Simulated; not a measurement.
# PtH, PBE0: a self-consistent calculation at fixed positions

Program: an electronic-structure code (development build), plane waves with its own PAW datasets. The cell is a known structure type with other elements put in, at an estimated volume. It was generated, and needn't be a real material.

## Input

Lengths are in Å, energies in eV and positions fractional. Keys for the starting density, mixing and convergence are left out.

```yaml
crystal:
  lattice:
    - [0.0, 2.059441, 2.059441]
    - [2.059441, 0.0, 2.059441]
    - [2.059441, 2.059441, 0.0]
  atoms:
    - { symbol: Pt, position: [0.0, 0.0, 0.0] }
    - { symbol: H, position: [0.5, 0.5, 0.5] }
kpoints:
  mp_grid: { grid: [5, 5, 5], shift: [0, 0, 0] }
magnetization:
  spin_polarized: false
scf:
  occupations: { method: fermi_dirac }
hamiltonian:
  pseudopotentials: { kind: paw }
  xc: pbe0
basis:
  ecutwfc: 420
```

## Result

The hybrid ran on the mesh above. Its free energy and density were then corrected to a 7×7×7 mesh, by adding the change that a PBE run showed between the two meshes.

- Free energy: -12537.8721 eV per cell, -6268.9360 eV per atom (its zero depends on the PAW datasets)
- Valence electrons: 19
- k-points at the start of the run: 10
- Spin: not polarised

Electrons near each atom are the smooth valence density's integral over a sphere (radii in Å: Pt 1.40, H 0.66). The spheres may overlap, only waves up to 11 Å⁻¹ are summed, and the values aren't ionic charges.

| Atom | Electrons |
|---|---|
| Pt 1 | 17.14 |
| H 2 | 0.59 |

Long-wave Fourier components of the smooth valence density, as the integral over the cell of the density times exp(-iG·r), in electrons:

| h k l | d, Å | Re | Im |
|---|---|---|---|
| 0 0 1 | 2.378 | 7.93 | 0.00 |
| 0 1 0 | 2.378 | 7.93 | 0.00 |
| 1 0 0 | 2.378 | 7.93 | 0.00 |
| 1 1 1 | 2.378 | 7.93 | 0.00 |
| 0 1 1 | 2.059 | 7.09 | 0.00 |
| 1 0 1 | 2.059 | 7.09 | 0.00 |
| 1 1 0 | 2.059 | 7.09 | 0.00 |
| 1 2 1 | 1.456 | 3.23 | 0.00 |
| 2 1 1 | 1.456 | 3.23 | 0.00 |
| 0 1 -1 | 1.456 | 3.23 | 0.00 |
| 1 0 -1 | 1.456 | 3.23 | 0.00 |
| 1 1 2 | 1.456 | 3.23 | 0.00 |
| 1 -1 0 | 1.456 | 3.23 | 0.00 |
| 0 1 2 | 1.242 | 1.59 | 0.00 |

This state isn't known to be the ground state.
